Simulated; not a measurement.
# Al2Pd2, PBE: a self-consistent calculation at fixed positions

Program: an electronic-structure code (development build), plane waves with its own PAW datasets. The cell is a known structure type with other elements put in, then strained and with its atoms displaced. It was generated, and needn't be a real material.

## Input

Lengths are in Å, energies in eV and positions fractional. Keys for the starting density, mixing and convergence are left out.

```yaml
crystal:
  lattice:
    - [2.873365, -0.012836, 0.006369]
    - [-1.447799, 2.462764, -0.06815]
    - [-1.421206, 0.599273, 8.256174]
  atoms:
    - { symbol: Al, position: [0.400733, 0.668124, 0.160434] }
    - { symbol: Al, position: [0.664911, 0.350339, 0.865943] }
    - { symbol: Pd, position: [0.8443, 0.067652, 0.636096] }
    - { symbol: Pd, position: [0.186778, 0.914738, 0.380043] }
kpoints:
  mp_grid: { grid: [7, 7, 2], shift: [0.0, 0.5, 0.0] }
magnetization:
  spin_polarized: false
scf:
  occupations: { method: fermi_dirac, width: 0.0117 }
  lower_state_search: "off"
hamiltonian:
  pseudopotentials: { kind: paw }
  xc: pbe
basis:
  ecutwfc: 420
```

## Result

- Free energy: -15022.0947 eV per cell, -3755.5237 eV per atom (its zero depends on the PAW datasets)
- Energy extrapolated to zero smearing: -15022.0944 eV per cell
- Valence electrons: 42
- k-points at the start of the run: 50
- Spin: not polarised

Electrons near each atom are the smooth valence density's integral over a sphere (radii in Å: Al 1.40, Pd 1.40). The spheres may overlap, only waves up to 11 Å⁻¹ are summed, and the values aren't ionic charges.

| Atom | Electrons |
|---|---|
| Al 1 | 2.45 |
| Al 2 | 2.34 |
| Pd 3 | 17.58 |
| Pd 4 | 17.63 |

Long-wave Fourier components of the smooth valence density, as its integral over the cell times exp(-iG·r), in electrons:

| h k l | d, Å | Re | Im |
|---|---|---|---|
| 0 0 1 | 8.272 | -20.5 | 0.95 |
| 0 0 2 | 4.136 | -1.84 | 0.23 |
| 0 0 3 | 2.757 | 15.6 | -2.32 |
| 1 -1 -1 | 2.469 | 13.5 | -1.39 |
| 1 -1 0 | 2.455 | 0.24 | -0.04 |
| 0 1 0 | 2.455 | 17.0 | 0.96 |
| 1 0 0 | 2.452 | 8.97 | -0.87 |
| 1 0 -1 | 2.433 | 5.92 | -0.28 |
| 0 1 1 | 2.383 | -5.13 | -0.03 |
| 0 1 -1 | 2.325 | -17.1 | -1.81 |
| 1 -1 -2 | 2.286 | -17.6 | 0.91 |
| 1 0 1 | 2.277 | -16.8 | 2.50 |
| 1 -1 1 | 2.253 | -12.5 | 2.58 |
| 1 0 -2 | 2.232 | -15.5 | -0.05 |

This state isn't known to be the ground state.
